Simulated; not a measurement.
# Br6Al2, r2SCAN: a self-consistent calculation at fixed positions

Program: an electronic-structure code (development build), plane waves with its own PAW datasets. The cell is a known structure type with other elements put in, then strained and with its atoms displaced. It was generated, and needn't be a real material.

## Input

Lengths are in Å, energies in eV and positions fractional. Keys for the starting density, mixing and convergence are left out.

```yaml
crystal:
  lattice:
    - [7.62771, 0.101752, -0.101884]
    - [-3.725735, 6.406386, 0.161167]
    - [-0.05816, 0.072656, 4.168926]
  atoms:
    - { symbol: Br, position: [0.417648, 0.342668, 0.199465] }
    - { symbol: Br, position: [0.100747, 0.346259, 0.841256] }
    - { symbol: Br, position: [0.727119, 0.114879, 0.316726] }
    - { symbol: Br, position: [0.545739, 0.70761, 0.820592] }
    - { symbol: Br, position: [0.864028, 0.599554, 0.29237] }
    - { symbol: Br, position: [0.331395, 0.957764, 0.80003] }
    - { symbol: Al, position: [0.368177, 0.636308, 0.251279] }
    - { symbol: Al, position: [0.669597, 0.316289, 0.721162] }
kpoints:
  mp_grid: { grid: [3, 3, 4], shift: [0.0, 0.5, 0.5] }
magnetization:
  spin_polarized: false
scf:
  occupations: { method: fermi_dirac }
  lower_state_search: "off"
hamiltonian:
  pseudopotentials: { kind: paw }
  xc: r2scan
basis:
  ecutwfc: 500
```

## Result

- Free energy: -17840.1502 eV per cell, -2230.0188 eV per atom (its zero depends on the PAW datasets)
- Energy extrapolated to zero smearing: -17840.1448 eV per cell
- Valence electrons: 48
- k-points at the start of the run: 18
- Spin: not polarised

Electrons near each atom are the smooth valence density's integral over a sphere (radii in Å: Br 1.40, Al 1.40). The spheres may overlap, only waves up to 11 Å⁻¹ are summed, and the values aren't ionic charges.

| Atom | Electrons |
|---|---|
| Br 1 | 6.24 |
| Br 2 | 6.08 |
| Br 3 | 6.14 |
| Br 4 | 6.34 |
| Br 5 | 6.08 |
| Br 6 | 6.09 |
| Al 7 | 2.01 |
| Al 8 | 1.62 |

Long-wave Fourier components of the smooth valence density, as the integral over the cell of the density times exp(-iG·r), in electrons:

| h k l | d, Å | Re | Im |
|---|---|---|---|
| 1 0 0 | 6.645 | -7.96 | 0.61 |
| 1 -1 0 | 6.486 | -2.00 | 2.27 |
| 0 1 0 | 6.452 | -4.64 | -3.29 |
| 0 0 1 | 4.166 | 3.85 | -0.62 |
| 2 -1 0 | 3.812 | -3.57 | -2.85 |
| 1 1 0 | 3.792 | -4.76 | -2.74 |
| 1 -2 0 | 3.703 | -9.07 | -0.58 |
| 1 -1 -1 | 3.573 | 7.90 | 3.58 |
| 0 1 1 | 3.557 | -5.13 | 3.18 |
| 1 0 -1 | 3.540 | -9.27 | -3.68 |
| 1 0 1 | 3.519 | 5.47 | -5.82 |
| 0 1 -1 | 3.445 | 2.27 | -3.29 |
| 1 -1 1 | 3.441 | -2.87 | 1.01 |
| 2 0 0 | 3.322 | -0.06 | 3.22 |

This state isn't known to be the ground state.
